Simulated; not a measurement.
# GaNiF6, PBE +U: a self-consistent calculation at fixed positions

Program: an electronic-structure code (development build), plane waves with its own PAW datasets. The cell is a known structure type with other elements put in, then strained and with its atoms displaced. It was generated, and needn't be a real material.

## Input

Lengths are in Å, energies in eV and positions fractional. Keys for the starting density, mixing and convergence are left out.

```yaml
crystal:
  lattice:
    - [2.438879, 4.251952, 0.004153]
    - [-2.460479, 4.264423, -0.021974]
    - [0.030602, -2.848004, 4.368094]
  atoms:
    - { symbol: Ga, position: [0.454427, 0.534007, 0.491732] }
    - { symbol: Ni, position: [0.952571, 0.036789, 0.002655] }
    - { symbol: F, position: [0.240611, 0.598592, 0.738029] }
    - { symbol: F, position: [0.913551, 0.200968, 0.77701] }
    - { symbol: F, position: [0.608361, 0.911504, 0.76893] }
    - { symbol: F, position: [0.7559, 0.408907, 0.237348] }
    - { symbol: F, position: [0.127015, 0.749756, 0.216664] }
    - { symbol: F, position: [0.385465, 0.085841, 0.192555] }
kpoints:
  mp_grid: { grid: [5, 5, 4], shift: [0.5, 0.5, 0.0] }
magnetization:
  spin_polarized: true
scf:
  occupations: { method: fermi_dirac }
hamiltonian:
  pseudopotentials: { kind: paw }
  xc: pbe
  hubbard:
    projectors: all-electron-ortho-atomic
    sites: [{ species: Ni, l: d, u_eff: 3.82 }]
basis:
  ecutwfc: 420
```

## Result

- Free energy: -14469.3503 eV per cell, -1808.6688 eV per atom (its zero depends on the PAW datasets)
- Energy extrapolated to zero smearing: -14469.3496 eV per cell
- Valence electrons: 73
- k-points at the start of the run: 51
- Spin: collinear
- Total spin moment of the cell: about 1.0 μB

Electrons near each atom are the smooth valence density's integral over a sphere (radii in Å: Ga 1.40, Ni 1.38, F 0.96). The spheres may overlap, only waves up to 11 Å⁻¹ are summed, and the values aren't ionic charges. The spin moments are the program's own, from other spheres that don't overlap.

| Atom | Electrons | Spin moment, μB |
|---|---|---|
| Ga 1 | 12.53 | 0.00 |
| Ni 2 | 19.75 | 0.78 |
| F 3 | 6.71 | 0.03 |
| F 4 | 6.79 | -0.03 |
| F 5 | 6.76 | 0.03 |
| F 6 | 6.77 | 0.07 |
| F 7 | 6.77 | -0.01 |
| F 8 | 6.68 | 0.03 |

Eigenvalues of the Hubbard occupation matrices (spin up; spin down):

- Ni 2 3d: 0.43 0.99 1.00 1.00 1.00; 0.24 0.35 0.99 1.00 1.00

Long-wave Fourier components of the smooth valence density, as its integral over the cell times exp(-iG·r), in electrons:

| h k l | d, Å | Re | Im |
|---|---|---|---|
| 0 0 1 | 4.362 | 10.2 | -0.41 |
| 1 1 -1 | 4.054 | 7.69 | 0.09 |
| 1 0 0 | 4.040 | 5.20 | 0.05 |
| 0 1 0 | 4.034 | 6.76 | -0.63 |
| 0 1 -1 | 3.586 | 27.1 | -8.67 |
| 1 1 0 | 3.562 | 26.8 | 1.52 |
| 1 0 -1 | 3.545 | 25.0 | 5.59 |
| 1 1 -2 | 2.599 | 15.3 | -0.04 |
| 1 0 1 | 2.599 | 17.0 | 6.43 |
| 0 1 1 | 2.580 | 21.2 | -3.34 |
| 1 2 -1 | 2.462 | 1.39 | -3.85 |
| 2 1 -1 | 2.451 | 9.74 | 7.55 |
| 1 -1 0 | 2.450 | 4.04 | 11.0 |
| 0 1 -2 | 2.241 | 2.18 | -0.69 |

This state isn't known to be the ground state.
